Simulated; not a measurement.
# O8Ta2Lu2, PBE: a self-consistent calculation at fixed positions

Program: an electronic-structure code (development build), plane waves with its own PAW datasets. The cell matches entry 1530904 of the Crystallography Open Database, at 0.973 times its volume per atom.

## Input

Lengths are in Å, energies in eV and positions fractional. Keys for the starting density, mixing and convergence are left out.

```yaml
crystal:
  lattice:
    - [5.192401, 0.0, 0.0]
    - [0.0, 5.37473, 0.0]
    - [-0.53128, 0.0, 4.987807]
  atoms:
    - { symbol: O, position: [0.0995, 0.0844, 0.2505] }
    - { symbol: O, position: [0.4005, 0.0844, 0.7495] }
    - { symbol: O, position: [0.9005, 0.9156, 0.7495] }
    - { symbol: O, position: [0.5995, 0.9156, 0.2505] }
    - { symbol: O, position: [0.5018, 0.433, 0.2704] }
    - { symbol: O, position: [0.9982, 0.433, 0.7296] }
    - { symbol: O, position: [0.4982, 0.567, 0.7296] }
    - { symbol: O, position: [0.0018, 0.567, 0.2704] }
    - { symbol: Ta, position: [0.25, 0.3038, 0.0] }
    - { symbol: Ta, position: [0.75, 0.6962, 0.0] }
    - { symbol: Lu, position: [0.25, 0.7681, 0.5] }
    - { symbol: Lu, position: [0.75, 0.2319, 0.5] }
kpoints:
  mp_grid: { grid: [4, 4, 4], shift: [0.5, 0.5, 0.5] }
magnetization:
  spin_polarized: false
scf:
  occupations: { method: fermi_dirac }
  lower_state_search: "off"
hamiltonian:
  pseudopotentials: { kind: paw }
  xc: pbe
basis:
  ecutwfc: 420
```

## Result

- Free energy: -53883.4591 eV per cell, -4490.2883 eV per atom (its zero depends on the PAW datasets)
- Energy extrapolated to zero smearing: -53883.4591 eV per cell
- Valence electrons: 124
- k-points at the start of the run: 16
- Spin: not polarised

Electrons near each atom are the smooth valence density's integral over a sphere (radii in Å: O 0.95, Ta 1.40, Lu 1.40). The spheres may overlap, only waves up to 11 Å⁻¹ are summed, and the values aren't ionic charges.

| Atom | Electrons |
|---|---|
| O 1 | 5.74 |
| O 2 | 5.74 |
| O 3 | 5.74 |
| O 4 | 5.74 |
| O 5 | 5.88 |
| O 6 | 5.88 |
| O 7 | 5.88 |
| O 8 | 5.88 |
| Ta 9 | 11.83 |
| Ta 10 | 11.83 |
| Lu 11 | 23.47 |
| Lu 12 | 23.47 |

Long-wave Fourier components of the smooth valence density, as its integral over the cell times exp(-iG·r), in electrons:

| h k l | d, Å | Re | Im |
|---|---|---|---|
| 0 1 0 | 5.375 | -2.60 | 0.00 |
| 0 0 1 | 4.988 | -26.2 | 0.00 |
| 1 1 0 | 3.724 | 17.2 | 0.00 |
| 1 -1 0 | 3.724 | -17.2 | 0.00 |
| 0 1 1 | 3.656 | -7.12 | 0.00 |
| 0 1 -1 | 3.656 | -7.12 | 0.00 |
| 1 1 -1 | 3.099 | -47.4 | 0.00 |
| 1 -1 -1 | 3.099 | 47.4 | 0.00 |
| 1 1 1 | 2.880 | -45.1 | 0.00 |
| 1 -1 1 | 2.880 | 45.1 | 0.00 |
| 0 2 0 | 2.687 | -20.9 | 0.00 |
| 2 0 0 | 2.582 | -20.7 | 0.00 |
| 0 0 2 | 2.494 | 9.66 | 0.00 |
| 2 0 -1 | 2.399 | 33.1 | 0.00 |

This state isn't known to be the ground state.
